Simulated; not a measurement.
# V3Zn2As4, r2SCAN: a self-consistent calculation at fixed positions

Program: an electronic-structure code (development build), plane waves with its own PAW datasets. The cell is a known structure type with other elements put in, at an estimated volume. It was generated, and needn't be a real material.

## Input

Lengths are in Å, energies in eV and positions fractional. Keys for the starting density, mixing and convergence are left out.

```yaml
crystal:
  lattice:
    - [0.0, 4.018569, 0.0]
    - [7.557826, -2.009284, 0.0]
    - [2.537885, 0.0, -5.936504]
  atoms:
    - { symbol: V, position: [0.1437, 0.2874, 0.41856] }
    - { symbol: V, position: [0.8563, 0.7126, 0.58144] }
    - { symbol: V, position: [0.0, 0.0, 0.0] }
    - { symbol: Zn, position: [0.32838, 0.65676, 0.96341] }
    - { symbol: Zn, position: [0.67162, 0.34324, 0.03659] }
    - { symbol: As, position: [0.20638, 0.41276, 0.83267] }
    - { symbol: As, position: [0.79362, 0.58724, 0.16733] }
    - { symbol: As, position: [0.48895, 0.9779, 0.67972] }
    - { symbol: As, position: [0.51105, 0.0221, 0.32028] }
kpoints:
  mp_grid: { grid: [5, 3, 3], shift: [0.0, 0.0, 0.5] }
magnetization:
  spin_polarized: false
scf:
  occupations: { method: fermi_dirac }
  lower_state_search: "off"
hamiltonian:
  pseudopotentials: { kind: paw }
  xc: r2scan
basis:
  ecutwfc: 500
```

## Result

- Free energy: -34854.1483 eV per cell, -3872.6831 eV per atom (its zero depends on the PAW datasets)
- Energy extrapolated to zero smearing: -34853.8835 eV per cell
- Valence electrons: 123
- k-points at the start of the run: 23
- Spin: not polarised

Electrons near each atom are the smooth valence density's integral over a sphere (radii in Å: V 1.40, Zn 1.40, As 1.40). The spheres may overlap, only waves up to 11 Å⁻¹ are summed, and the values aren't ionic charges.

| Atom | Electrons |
|---|---|
| V 1 | 11.56 |
| V 2 | 11.56 |
| V 3 | 11.59 |
| Zn 4 | 11.73 |
| Zn 5 | 11.73 |
| As 6 | 14.29 |
| As 7 | 14.29 |
| As 8 | 14.30 |
| As 9 | 14.30 |

Long-wave Fourier components of the smooth valence density, as its integral over the cell times exp(-iG·r), in electrons:

| h k l | d, Å | Re | Im |
|---|---|---|---|
| 0 1 0 | 6.949 | -2.27 | 0.00 |
| 0 0 1 | 5.936 | 14.4 | 0.00 |
| 0 1 1 | 5.771 | -24.1 | 0.00 |
| 1 0 0 | 3.860 | -4.19 | 0.00 |
| 1 -1 0 | 3.860 | -4.19 | 0.00 |
| 0 1 -1 | 3.831 | -11.2 | 0.00 |
| 0 2 1 | 3.699 | -2.24 | 0.00 |
| 0 2 0 | 3.475 | 17.0 | 0.00 |
| 1 0 1 | 3.411 | 19.5 | 0.00 |
| 1 -1 -1 | 3.411 | 19.5 | 0.00 |
| 0 1 2 | 3.226 | 13.3 | 0.00 |
| 1 0 -1 | 3.086 | -12.5 | 0.00 |
| 1 -1 1 | 3.086 | -12.5 | 0.00 |
| 1 1 1 | 3.039 | 27.0 | 0.00 |

This state isn't known to be the ground state.
